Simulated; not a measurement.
# S2O8Hg4, PBE: a self-consistent calculation at fixed positions

Program: an electronic-structure code (development build), plane waves with its own PAW datasets. The cell is a known structure type with other elements put in, then strained and with its atoms displaced. It was generated, and needn't be a real material.

## Input

Lengths are in Å, energies in eV and positions fractional. Keys for the starting density, mixing and convergence are left out.

```yaml
crystal:
  lattice:
    - [6.141943, -0.005078, 0.045001]
    - [-0.003668, 4.479916, 0.038216]
    - [-0.080367, 0.070913, 8.241914]
  atoms:
    - { symbol: S, position: [0.501852, 0.560923, 0.749829] }
    - { symbol: S, position: [0.498623, 0.449091, 0.248491] }
    - { symbol: O, position: [0.722544, 0.378358, 0.260625] }
    - { symbol: O, position: [0.279234, 0.38179, 0.237729] }
    - { symbol: O, position: [0.280717, 0.62194, 0.740442] }
    - { symbol: O, position: [0.725756, 0.614579, 0.759896] }
    - { symbol: Hg, position: [0.192704, 0.046768, 0.009029] }
    - { symbol: Hg, position: [0.808382, 0.034448, 0.483614] }
    - { symbol: Hg, position: [0.810648, 0.960966, 0.985079] }
    - { symbol: Hg, position: [0.19568, 0.953976, 0.513775] }
    - { symbol: O, position: [0.506075, 0.767953, 0.092233] }
    - { symbol: O, position: [0.488123, 0.767487, 0.40657] }
    - { symbol: O, position: [0.495952, 0.238511, 0.906844] }
    - { symbol: O, position: [0.509963, 0.226433, 0.592993] }
kpoints:
  mp_grid: { grid: [3, 4, 3], shift: [0.5, 0.0, 0.0] }
magnetization:
  spin_polarized: false
scf:
  occupations: { method: fermi_dirac }
  lower_state_search: "off"
hamiltonian:
  pseudopotentials: { kind: paw }
  xc: pbe
basis:
  ecutwfc: 420
```

## Result

- Free energy: -61580.3899 eV per cell, -4398.5993 eV per atom (its zero depends on the PAW datasets)
- Energy extrapolated to zero smearing: -61580.3795 eV per cell
- Valence electrons: 140
- k-points at the start of the run: 19
- Spin: not polarised

Electrons near each atom are the smooth valence density's integral over a sphere (radii in Å: S 1.32, O 0.95, Hg 1.40). The spheres may overlap, only waves up to 11 Å⁻¹ are summed, and the values aren't ionic charges.

| Atom | Electrons |
|---|---|
| S 1 | 8.54 |
| S 2 | 8.53 |
| O 3 | 5.92 |
| O 4 | 5.97 |
| O 5 | 5.96 |
| O 6 | 5.93 |
| Hg 7 | 18.69 |
| Hg 8 | 18.67 |
| Hg 9 | 18.68 |
| Hg 10 | 18.69 |
| O 11 | 5.55 |
| O 12 | 5.55 |
| O 13 | 5.56 |
| O 14 | 5.52 |

Long-wave Fourier components of the smooth valence density, as the integral over the cell of the density times exp(-iG·r), in electrons:

| h k l | d, Å | Re | Im |
|---|---|---|---|
| 0 0 1 | 8.241 | 0.17 | 0.40 |
| 1 0 0 | 6.142 | -10.5 | -0.21 |
| 1 0 -1 | 4.931 | 0.16 | -0.15 |
| 1 0 1 | 4.919 | 0.73 | 0.15 |
| 0 1 0 | 4.479 | 41.5 | 0.50 |
| 0 0 2 | 4.121 | 41.4 | 1.49 |
| 0 1 1 | 3.964 | -6.33 | -1.54 |
| 0 1 -1 | 3.908 | 5.32 | -2.09 |
| 1 -1 0 | 3.622 | 25.7 | 0.10 |
| 1 1 0 | 3.616 | 26.0 | 0.06 |
| 1 0 -2 | 3.426 | 31.1 | -1.21 |
| 1 0 2 | 3.418 | 10.7 | 0.20 |
| 1 -1 -1 | 3.335 | 7.65 | 0.39 |
| 1 1 1 | 3.327 | -19.9 | -0.36 |

This state isn't known to be the ground state.
